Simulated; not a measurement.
# Sn8Mo4, a composed functional: a self-consistent calculation at fixed positions

Program: an electronic-structure code (development build), plane waves with its own PAW datasets. The cell is a known structure type with other elements put in, at an estimated volume. It was generated, and needn't be a real material.

## Input

Lengths are in Å, energies in eV and positions fractional. Keys for the starting density, mixing and convergence are left out.

```yaml
crystal:
  lattice:
    - [6.953827, 0.0, 0.0]
    - [0.0, 3.783329, 0.0]
    - [0.0, 0.0, 9.408441]
  atoms:
    - { symbol: Sn, position: [0.865, 0.25, 0.0407] }
    - { symbol: Sn, position: [0.635, 0.75, 0.5407] }
    - { symbol: Sn, position: [0.365, 0.25, 0.4593] }
    - { symbol: Sn, position: [0.135, 0.75, 0.9593] }
    - { symbol: Mo, position: [0.2498, 0.25, 0.1716] }
    - { symbol: Mo, position: [0.2502, 0.75, 0.6716] }
    - { symbol: Mo, position: [0.7498, 0.25, 0.3284] }
    - { symbol: Mo, position: [0.7502, 0.75, 0.8284] }
    - { symbol: Sn, position: [0.9369, 0.25, 0.6319] }
    - { symbol: Sn, position: [0.5631, 0.75, 0.1319] }
    - { symbol: Sn, position: [0.4369, 0.25, 0.8681] }
    - { symbol: Sn, position: [0.0631, 0.75, 0.3681] }
kpoints:
  mp_grid: { grid: [3, 5, 2], shift: [0.5, 0.5, 0.5] }
magnetization:
  spin_polarized: false
scf:
  occupations: { method: fermi_dirac, width: 0.0146 }
  lower_state_search: "off"
hamiltonian:
  pseudopotentials: { kind: paw }
  xc: { exchange: { b88: 0.11, rpbe: 0.89 }, correlation: lyp }
basis:
  ecutwfc: 420
```

## Result

- Free energy: -68084.6942 eV per cell, -5673.7245 eV per atom (its zero depends on the PAW datasets)
- Energy extrapolated to zero smearing: -68084.6942 eV per cell
- Valence electrons: 168
- k-points at the start of the run: 6
- Spin: not polarised

Electrons near each atom are the smooth valence density's integral over a sphere (radii in Å: Sn 1.40, Mo 1.40). The spheres may overlap, only waves up to 11 Å⁻¹ are summed, and the values aren't ionic charges.

| Atom | Electrons |
|---|---|
| Sn 1 | 12.54 |
| Sn 2 | 12.54 |
| Sn 3 | 12.54 |
| Sn 4 | 12.54 |
| Mo 5 | 12.57 |
| Mo 6 | 12.57 |
| Mo 7 | 12.57 |
| Mo 8 | 12.57 |
| Sn 9 | 12.38 |
| Sn 10 | 12.38 |
| Sn 11 | 12.38 |
| Sn 12 | 12.38 |

Long-wave Fourier components of the smooth valence density, as the integral over the cell of the density times exp(-iG·r), in electrons:

| h k l | d, Å | Re | Im |
|---|---|---|---|
| 1 0 1 | 5.592 | 0.77 | 0.00 |
| 1 0 -1 | 5.592 | 0.77 | 0.00 |
| 0 0 2 | 4.704 | 10.3 | 0.00 |
| 1 0 2 | 3.896 | -2.66 | 0.00 |
| 1 0 -2 | 3.896 | 2.66 | 0.00 |
| 0 1 1 | 3.510 | -13.7 | 0.00 |
| 0 1 -1 | 3.510 | 13.7 | 0.00 |
| 2 0 0 | 3.477 | -14.5 | 0.00 |
| 2 0 1 | 3.261 | -9.68 | 0.00 |
| 2 0 -1 | 3.261 | 9.68 | 0.00 |
| 1 1 1 | 3.134 | 0.44 | 0.00 |
| 1 1 -1 | 3.134 | 0.44 | 0.00 |
| 1 -1 1 | 3.134 | -0.44 | 0.00 |
| 1 -1 -1 | 3.134 | -0.44 | 0.00 |

This state isn't known to be the ground state.
